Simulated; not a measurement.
# Fe2P4H2, LDA: a self-consistent calculation at fixed positions

Program: an electronic-structure code (development build), plane waves with its own PAW datasets. The cell is a known structure type with other elements put in, at an estimated volume. It was generated, and needn't be a real material.

## Input

Lengths are in Å, energies in eV and positions fractional. Keys for the starting density, mixing and convergence are left out.

```yaml
crystal:
  lattice:
    - [1.678375, 2.907027, 0.0]
    - [-1.678375, 2.907027, 0.0]
    - [0.0, 0.0, 10.352427]
  atoms:
    - { symbol: Fe, position: [0.0, 0.0, 0.0] }
    - { symbol: Fe, position: [0.0, 0.0, 0.5] }
    - { symbol: P, position: [0.33333, 0.33334, 0.1077] }
    - { symbol: P, position: [0.66666, 0.66667, 0.6077] }
    - { symbol: P, position: [0.33333, 0.33334, 0.3923] }
    - { symbol: P, position: [0.66667, 0.66667, 0.8923] }
    - { symbol: H, position: [0.33333, 0.33334, 0.25] }
    - { symbol: H, position: [0.66666, 0.66667, 0.75] }
kpoints:
  mp_grid: { grid: [6, 6, 2], shift: [0.0, 0.0, 0.0] }
magnetization:
  spin_polarized: false
scf:
  occupations: { method: gaussian, width: 0.2838 }
  lower_state_search: "off"
hamiltonian:
  pseudopotentials: { kind: paw }
  xc: lda
basis:
  ecutwfc: 420
```

## Result

- Free energy: -11774.8451 eV per cell, -1471.8556 eV per atom (its zero depends on the PAW datasets)
- Energy extrapolated to zero smearing: -11774.7440 eV per cell
- Valence electrons: 54
- k-points at the start of the run: 14
- Spin: not polarised

Electrons near each atom are the smooth valence density's integral over a sphere (radii in Å: Fe 1.40, P 1.39, H 0.66). The spheres may overlap, only waves up to 11 Å⁻¹ are summed, and the values aren't ionic charges.

| Atom | Electrons |
|---|---|
| Fe 1 | 16.67 |
| Fe 2 | 16.67 |
| P 3 | 4.92 |
| P 4 | 4.92 |
| P 5 | 4.92 |
| P 6 | 4.92 |
| H 7 | 0.84 |
| H 8 | 0.84 |

Long-wave Fourier components of the smooth valence density, as its integral over the cell times exp(-iG·r), in electrons:

| h k l | d, Å | Re | Im |
|---|---|---|---|
| 0 0 2 | 5.176 | 29.8 | 0.00 |
| 1 0 0 | 2.907 | 18.8 | 0.00 |
| 0 1 0 | 2.907 | 18.8 | 0.00 |
| 1 1 0 | 2.907 | 18.8 | 0.00 |
| 1 0 1 | 2.799 | -4.23 | 0.00 |
| 1 0 -1 | 2.799 | 4.23 | 0.00 |
| 0 1 1 | 2.799 | -4.23 | 0.00 |
| 0 1 -1 | 2.799 | 4.23 | 0.00 |
| 1 1 1 | 2.799 | 4.23 | 0.00 |
| 1 1 -1 | 2.799 | -4.23 | 0.00 |
| 0 0 4 | 2.588 | 17.6 | 0.00 |
| 1 0 2 | 2.535 | 20.6 | 0.00 |
| 1 0 -2 | 2.535 | 20.6 | 0.00 |
| 0 1 2 | 2.535 | 20.6 | 0.00 |

This state isn't known to be the ground state.
